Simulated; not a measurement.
# In3Dy3Pt3, PBE +U: a self-consistent calculation at fixed positions

Program: an electronic-structure code (development build), plane waves with its own PAW datasets. The cell matches entry 1524354 of the Crystallography Open Database, at 1.004 times its volume per atom.

## Input

Lengths are in Å, energies in eV and positions fractional. Keys for the starting density, mixing and convergence are left out.

```yaml
crystal:
  lattice:
    - [7.59039982, 0.0, 0.0]
    - [-3.79519991, 6.57347651, 0.0]
    - [0.0, 0.0, 3.85528223]
  atoms:
    - { symbol: In, position: [0.245, 0.0, 0.0] }
    - { symbol: In, position: [0.755, 0.755, 0.0] }
    - { symbol: In, position: [0.0, 0.245, 0.0] }
    - { symbol: Dy, position: [0.585, 0.0, 0.5] }
    - { symbol: Dy, position: [0.415, 0.415, 0.5] }
    - { symbol: Dy, position: [0.0, 0.585, 0.5] }
    - { symbol: Pt, position: [0.3333, 0.6667, 0.0] }
    - { symbol: Pt, position: [0.6667, 0.3333, 0.0] }
    - { symbol: Pt, position: [0.0, 0.0, 0.5] }
kpoints:
  mp_grid: { grid: [3, 3, 5], shift: [0.0, 0.0, 0.0] }
magnetization:
  spin_polarized: true
scf:
  occupations: { method: fermi_dirac }
hamiltonian:
  pseudopotentials: { kind: paw }
  xc: pbe
  hubbard:
    projectors: all-electron-ortho-atomic
    sites: [{ species: Dy, l: f, u_eff: 4.94 }]
basis:
  ecutwfc: 420
```

## Result

- Free energy: -86185.4074 eV per cell, -9576.1564 eV per atom (its zero depends on the PAW datasets)
- Energy extrapolated to zero smearing: -86185.3076 eV per cell
- Valence electrons: 153
- k-points at the start of the run: 12
- Spin: collinear
- Total spin moment of the cell: about 15.6 μB

Electrons near each atom are the smooth valence density's integral over a sphere (radii in Å: In 1.40, Dy 1.40, Pt 1.40). The spheres may overlap, only waves up to 11 Å⁻¹ are summed, and the values aren't ionic charges. The spin moments are the program's own, from other spheres that don't overlap.

| Atom | Electrons | Spin moment, μB |
|---|---|---|
| In 1 | 11.67 | 0.00 |
| In 2 | 11.67 | 0.00 |
| In 3 | 11.67 | 0.00 |
| Dy 4 | 17.73 | 5.05 |
| Dy 5 | 17.73 | 5.05 |
| Dy 6 | 17.73 | 5.05 |
| Pt 7 | 17.03 | 0.00 |
| Pt 8 | 17.03 | 0.00 |
| Pt 9 | 17.22 | 0.01 |

Long-wave Fourier components of the smooth valence density, as its integral over the cell times exp(-iG·r), in electrons:

| h k l | d, Å | Re | Im |
|---|---|---|---|
| 1 -1 0 | 6.574 | -0.69 | 0.00 |
| 0 1 0 | 6.574 | -0.67 | 0.00 |
| 1 0 0 | 6.574 | -0.67 | 0.00 |
| 0 0 1 | 3.855 | -3.12 | 0.00 |
| 1 -2 0 | 3.795 | 12.8 | 9.88 |
| 2 -1 0 | 3.795 | 12.8 | -9.88 |
| 1 1 0 | 3.795 | 12.8 | 9.88 |
| 1 -1 1 | 3.325 | -5.47 | 0.00 |
| 1 -1 -1 | 3.325 | -5.47 | 0.00 |
| 0 1 1 | 3.325 | -5.46 | 0.00 |
| 0 1 -1 | 3.325 | -5.46 | 0.00 |
| 1 0 1 | 3.325 | -5.46 | 0.00 |
| 1 0 -1 | 3.325 | -5.46 | 0.00 |
| 2 -2 0 | 3.287 | 18.0 | 0.00 |

This state isn't known to be the ground state. An open f shell has many self-consistent states, and a run often ends in a higher one.
